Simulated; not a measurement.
# P2Tl2O8, a composed functional: a self-consistent calculation at fixed positions

Program: an electronic-structure code (development build), plane waves with its own PAW datasets. The cell is a slab in vacuum. It was generated, and needn't be a real material.

## Input

Lengths are in Å, energies in eV and positions fractional. Keys for the starting density, mixing and convergence are left out.

```yaml
crystal:
  lattice:
    - [4.836282, 0.0, 0.0]
    - [-1.783159, -4.500247, 0.0]
    - [0.0, 0.0, 23.06496446]
  atoms:
    - { symbol: P, position: [0.66434, 0.385861, 0.62575628] }
    - { symbol: P, position: [0.369329, 0.659169, 0.4721541] }
    - { symbol: Tl, position: [0.987261, 0.028126, 0.38587637] }
    - { symbol: Tl, position: [0.971974, 0.997972, 0.54085706] }
    - { symbol: O, position: [0.745811, 0.698004, 0.62012221] }
    - { symbol: O, position: [0.223864, 0.298717, 0.46516591] }
    - { symbol: O, position: [0.722399, 0.770995, 0.47408196] }
    - { symbol: O, position: [0.321087, 0.265187, 0.6314757] }
    - { symbol: O, position: [0.716279, 0.249759, 0.36852431] }
    - { symbol: O, position: [0.24027, 0.768144, 0.51548677] }
    - { symbol: O, position: [0.28424, 0.756892, 0.41089818] }
    - { symbol: O, position: [0.744201, 0.262008, 0.57495858] }
kpoints:
  mp_grid: { grid: [4, 4, 1], shift: [0.5, 0.5, 0.0] }
magnetization:
  spin_polarized: false
scf:
  occupations: { method: fermi_dirac }
  lower_state_search: "off"
hamiltonian:
  pseudopotentials: { kind: paw }
  xc: { exchange: r2scan, correlation: pbe }
efield:
  axis: 3
  dipole_correction: true
basis:
  ecutwfc: 500
```

## Result

- Free energy: -28972.6859 eV per cell, -2414.3905 eV per atom (its zero depends on the PAW datasets)
- Energy extrapolated to zero smearing: -28972.6134 eV per cell
- Valence electrons: 84
- k-points at the start of the run: 8
- Spin: not polarised

Electrons near each atom are the smooth valence density's integral over a sphere (radii in Å: P 1.39, Tl 1.40, O 0.95). The spheres may overlap, only waves up to 11 Å⁻¹ are summed, and the values aren't ionic charges.

| Atom | Electrons |
|---|---|
| P 1 | 9.37 |
| P 2 | 9.71 |
| Tl 3 | 11.15 |
| Tl 4 | 11.32 |
| O 5 | 6.00 |
| O 6 | 5.84 |
| O 7 | 5.94 |
| O 8 | 5.79 |
| O 9 | 5.44 |
| O 10 | 6.15 |
| O 11 | 5.81 |
| O 12 | 6.03 |

Long-wave Fourier components of the smooth valence density, as its integral over the cell times exp(-iG·r), in electrons:

| h k l | d, Å | Re | Im |
|---|---|---|---|
| 0 0 1 | 23.065 | -70.8 | -0.62 |
| 0 0 2 | 11.533 | 38.7 | 1.09 |
| 0 0 3 | 7.688 | -5.12 | -1.08 |
| 0 0 4 | 5.766 | -14.3 | 0.26 |
| 0 0 5 | 4.613 | 14.3 | 1.33 |
| 0 1 0 | 4.500 | 12.2 | -1.08 |
| 1 0 0 | 4.496 | 10.4 | 3.13 |
| 0 1 1 | 4.417 | -9.34 | -7.98 |
| 0 1 -1 | 4.417 | -12.3 | 4.64 |
| 1 0 1 | 4.413 | -12.5 | -5.80 |
| 1 0 -1 | 4.413 | -6.56 | 3.89 |
| 0 1 2 | 4.192 | 4.03 | 15.7 |
| 0 1 -2 | 4.192 | 10.5 | -0.09 |
| 1 0 2 | 4.189 | 13.7 | 1.57 |

This state isn't known to be the ground state.
